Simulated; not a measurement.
# Sr6Si2N6, r2SCAN: a self-consistent calculation at fixed positions

Program: an electronic-structure code (development build), plane waves with its own PAW datasets. The cell is a known structure type with other elements put in, at an estimated volume. It was generated, and needn't be a real material.

## Input

Lengths are in Å, energies in eV and positions fractional. Keys for the starting density, mixing and convergence are left out.

```yaml
crystal:
  lattice:
    - [7.595866, 0.0, 0.0]
    - [-3.797933, 6.578217, 0.0]
    - [0.0, 0.0, 5.418465]
  atoms:
    - { symbol: Sr, position: [0.35678, 0.28378, 0.25] }
    - { symbol: Sr, position: [0.073, 0.35678, 0.75] }
    - { symbol: Sr, position: [0.71622, 0.073, 0.25] }
    - { symbol: Sr, position: [0.64322, 0.71622, 0.75] }
    - { symbol: Sr, position: [0.927, 0.64322, 0.25] }
    - { symbol: Sr, position: [0.28378, 0.927, 0.75] }
    - { symbol: Si, position: [0.3333, 0.6667, 0.25] }
    - { symbol: Si, position: [0.6666, 0.3333, 0.75] }
    - { symbol: "N", position: [0.0922, 0.3988, 0.25] }
    - { symbol: "N", position: [0.6934, 0.0922, 0.75] }
    - { symbol: "N", position: [0.6012, 0.6934, 0.25] }
    - { symbol: "N", position: [0.9078, 0.6012, 0.75] }
    - { symbol: "N", position: [0.3066, 0.9078, 0.25] }
    - { symbol: "N", position: [0.3988, 0.3066, 0.75] }
kpoints:
  mp_grid: { grid: [3, 3, 4], shift: [0.0, 0.0, 0.0] }
magnetization:
  spin_polarized: false
scf:
  occupations: { method: fermi_dirac }
  lower_state_search: "off"
hamiltonian:
  pseudopotentials: { kind: paw }
  xc: r2scan
basis:
  ecutwfc: 500
```

## Result

- Free energy: -24929.2529 eV per cell, -1780.6609 eV per atom (its zero depends on the PAW datasets)
- Energy extrapolated to zero smearing: -24929.1486 eV per cell
- Valence electrons: 98
- k-points at the start of the run: 15
- Spin: not polarised

Electrons near each atom are the smooth valence density's integral over a sphere (radii in Å: Sr 1.40, Si 1.40, N 1.02). The spheres may overlap, only waves up to 11 Å⁻¹ are summed, and the values aren't ionic charges.

| Atom | Electrons |
|---|---|
| Sr 1 | 8.12 |
| Sr 2 | 8.12 |
| Sr 3 | 8.12 |
| Sr 4 | 8.12 |
| Sr 5 | 8.12 |
| Sr 6 | 8.12 |
| Si 7 | 3.85 |
| Si 8 | 3.85 |
| N 9 | 4.76 |
| N 10 | 4.76 |
| N 11 | 4.76 |
| N 12 | 4.76 |
| N 13 | 4.76 |
| N 14 | 4.76 |

Long-wave Fourier components of the smooth valence density, as its integral over the cell times exp(-iG·r), in electrons:

| h k l | d, Å | Re | Im |
|---|---|---|---|
| 0 1 0 | 6.578 | -5.13 | 0.00 |
| 1 0 0 | 6.578 | -5.13 | 0.00 |
| 1 -1 0 | 6.578 | -5.13 | 0.00 |
| 0 1 1 | 4.182 | 2.92 | 0.00 |
| 0 1 -1 | 4.182 | -2.92 | 0.00 |
| 1 0 1 | 4.182 | -2.92 | 0.00 |
| 1 0 -1 | 4.182 | 2.92 | 0.00 |
| 1 -1 1 | 4.182 | 2.92 | 0.00 |
| 1 -1 -1 | 4.182 | -2.92 | 0.00 |
| 1 1 0 | 3.798 | -21.0 | 0.00 |
| 1 -2 0 | 3.798 | -21.0 | 0.00 |
| 2 -1 0 | 3.798 | -21.0 | 0.00 |
| 0 2 0 | 3.289 | -7.27 | 0.00 |
| 2 0 0 | 3.289 | -7.27 | 0.00 |

This state isn't known to be the ground state.
